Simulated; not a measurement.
# FeBr2Cr2Na4F8, PBE: a self-consistent calculation at fixed positions

Program: an electronic-structure code (development build), plane waves with its own PAW datasets. The cell is a stack of two films. It was generated, and needn't be a real material.

## Input

Lengths are in Å, energies in eV and positions fractional. Keys for the starting density, mixing and convergence are left out.

```yaml
crystal:
  lattice:
    - [5.978137, 0.004128, -0.002957]
    - [-0.08124, 3.592088, -0.000908]
    - [-0.006407, -0.003438, 12.955081]
  atoms:
    - { symbol: Fe, position: [0.576255, 0.810263, 0.045343] }
    - { symbol: Br, position: [0.827425, 0.337562, 0.135695] }
    - { symbol: Br, position: [0.327462, 0.828146, 0.241058] }
    - { symbol: Cr, position: [0.575789, 0.387513, 0.569882] }
    - { symbol: Cr, position: [0.083806, 0.424682, 0.90346] }
    - { symbol: Na, position: [0.998363, 0.91826, 0.691787] }
    - { symbol: Na, position: [0.655786, 0.896918, 0.359139] }
    - { symbol: Na, position: [0.166811, 0.915473, 0.450698] }
    - { symbol: Na, position: [0.520617, 0.922333, 0.78726] }
    - { symbol: F, position: [0.827673, 0.996105, 0.863086] }
    - { symbol: F, position: [0.832153, 0.850795, 0.532989] }
    - { symbol: F, position: [0.305029, 0.86286, 0.94008] }
    - { symbol: F, position: [0.32376, 0.958546, 0.596029] }
    - { symbol: F, position: [0.713676, 0.423946, 0.705491] }
    - { symbol: F, position: [0.930334, 0.448905, 0.362195] }
    - { symbol: F, position: [0.431407, 0.41789, 0.444648] }
    - { symbol: F, position: [0.208443, 0.367049, 0.776423] }
kpoints:
  mp_grid: { grid: [3, 5, 2], shift: [0.0, 0.5, 0.5] }
magnetization:
  spin_polarized: false
scf:
  occupations: { method: fermi_dirac }
  lower_state_search: "off"
hamiltonian:
  pseudopotentials: { kind: paw }
  xc: pbe
basis:
  ecutwfc: 420
```

## Result

- Free energy: -29217.9194 eV per cell, -1718.7011 eV per atom (its zero depends on the PAW datasets)
- Energy extrapolated to zero smearing: -29217.3838 eV per cell
- Valence electrons: 150
- k-points at the start of the run: 15
- Spin: not polarised

Electrons near each atom are the smooth valence density's integral over a sphere (radii in Å: Fe 1.40, Br 1.40, Cr 1.40, Na 1.40, F 0.96). The spheres may overlap, only waves up to 11 Å⁻¹ are summed, and the values aren't ionic charges.

| Atom | Electrons |
|---|---|
| Fe 1 | 15.00 |
| Br 2 | 5.95 |
| Br 3 | 6.01 |
| Cr 4 | 13.37 |
| Cr 5 | 13.21 |
| Na 6 | 8.35 |
| Na 7 | 8.39 |
| Na 8 | 8.43 |
| Na 9 | 8.40 |
| F 10 | 6.67 |
| F 11 | 6.66 |
| F 12 | 6.68 |
| F 13 | 6.69 |
| F 14 | 6.72 |
| F 15 | 6.65 |
| F 16 | 6.73 |
| F 17 | 6.74 |

Long-wave Fourier components of the smooth valence density, as its integral over the cell times exp(-iG·r), in electrons:

| h k l | d, Å | Re | Im |
|---|---|---|---|
| 0 0 1 | 12.955 | -9.70 | 23.5 |
| 0 0 2 | 6.478 | 14.1 | 10.7 |
| 1 0 0 | 5.977 | -12.0 | 6.54 |
| 1 0 -1 | 5.429 | -1.40 | -8.70 |
| 1 0 1 | 5.425 | 8.37 | 2.77 |
| 1 0 -2 | 4.395 | -24.8 | -18.6 |
| 1 0 2 | 4.390 | 1.23 | 15.8 |
| 0 0 3 | 4.318 | 0.31 | -4.90 |
| 0 1 0 | 3.592 | 10.7 | 14.0 |
| 1 0 -3 | 3.502 | -14.3 | 1.73 |
| 1 0 3 | 3.499 | 7.22 | 14.9 |
| 0 1 -1 | 3.462 | -7.15 | 4.31 |
| 0 1 1 | 3.461 | 9.54 | 9.47 |
| 0 0 4 | 3.239 | -6.48 | -6.02 |

This state isn't known to be the ground state.
